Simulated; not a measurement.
# PbC2O2, r2SCAN: a self-consistent calculation at fixed positions

Program: an electronic-structure code (development build), plane waves with its own PAW datasets. The system is an isolated atom, molecule or cluster in a periodic box.

## Input

Lengths are in Å, energies in eV and positions fractional. Keys for the starting density, mixing and convergence are left out.

```yaml
crystal:
  lattice:
    - [10.793414, 0.0, 0.0]
    - [0.0, 12.765535, 0.0]
    - [0.0, 0.0, 10.517058]
  atoms:
    - { symbol: Pb, position: [0.500809209, 0.501324271, 0.501782173] }
    - { symbol: C, position: [0.405086724, 0.371095364, 0.410187822] }
    - { symbol: O, position: [0.350462713, 0.296320454, 0.359671796] }
    - { symbol: C, position: [0.595885415, 0.637013415, 0.586674798] }
    - { symbol: O, position: [0.649537287, 0.703679546, 0.640328204] }
kpoints:
  mp_grid: { grid: [1, 1, 1], shift: [0.0, 0.0, 0.0] }
magnetization:
  spin_polarized: false
scf:
  occupations: { method: fermi_dirac }
  lower_state_search: "off"
hamiltonian:
  pseudopotentials: { kind: paw }
  xc: r2scan
basis:
  ecutwfc: 500
```

## Result

- Free energy: -13553.0746 eV per cell, -2710.6149 eV per atom (its zero depends on the PAW datasets)
- Energy extrapolated to zero smearing: -13552.9362 eV per cell
- Valence electrons: 34
- k-points at the start of the run: 1
- Spin: not polarised

Electrons near each atom are the smooth valence density's integral over a sphere (radii in Å: Pb 1.40, C 1.06, O 0.95). The spheres may overlap, only waves up to 11 Å⁻¹ are summed, and the values aren't ionic charges.

| Atom | Electrons |
|---|---|
| Pb 1 | 12.14 |
| C 2 | 4.37 |
| O 3 | 5.81 |
| C 4 | 4.69 |
| O 5 | 5.93 |

Long-wave Fourier components of the smooth valence density, as its integral over the cell times exp(-iG·r), in electrons:

| h k l | d, Å | Re | Im |
|---|---|---|---|
| 0 1 0 | 12.765 | -21.8 | 0.19 |
| 1 0 0 | 10.793 | -26.3 | 0.05 |
| 0 0 1 | 10.517 | -27.0 | 0.05 |
| 1 1 0 | 8.242 | 6.54 | -0.16 |
| 1 -1 0 | 8.242 | 30.6 | 0.18 |
| 0 1 1 | 8.117 | 7.37 | -0.23 |
| 0 1 -1 | 8.117 | 30.2 | -0.19 |
| 1 0 1 | 7.532 | 12.4 | -0.14 |
| 1 0 -1 | 7.532 | 31.0 | -0.01 |
| 1 1 1 | 6.487 | 2.13 | 0.23 |
| 1 1 -1 | 6.487 | -18.9 | 0.16 |
| 1 -1 1 | 6.487 | -28.2 | -0.13 |
| 1 -1 -1 | 6.487 | -20.6 | -0.20 |
| 0 2 0 | 6.383 | 1.75 | -0.14 |

This state isn't known to be the ground state.
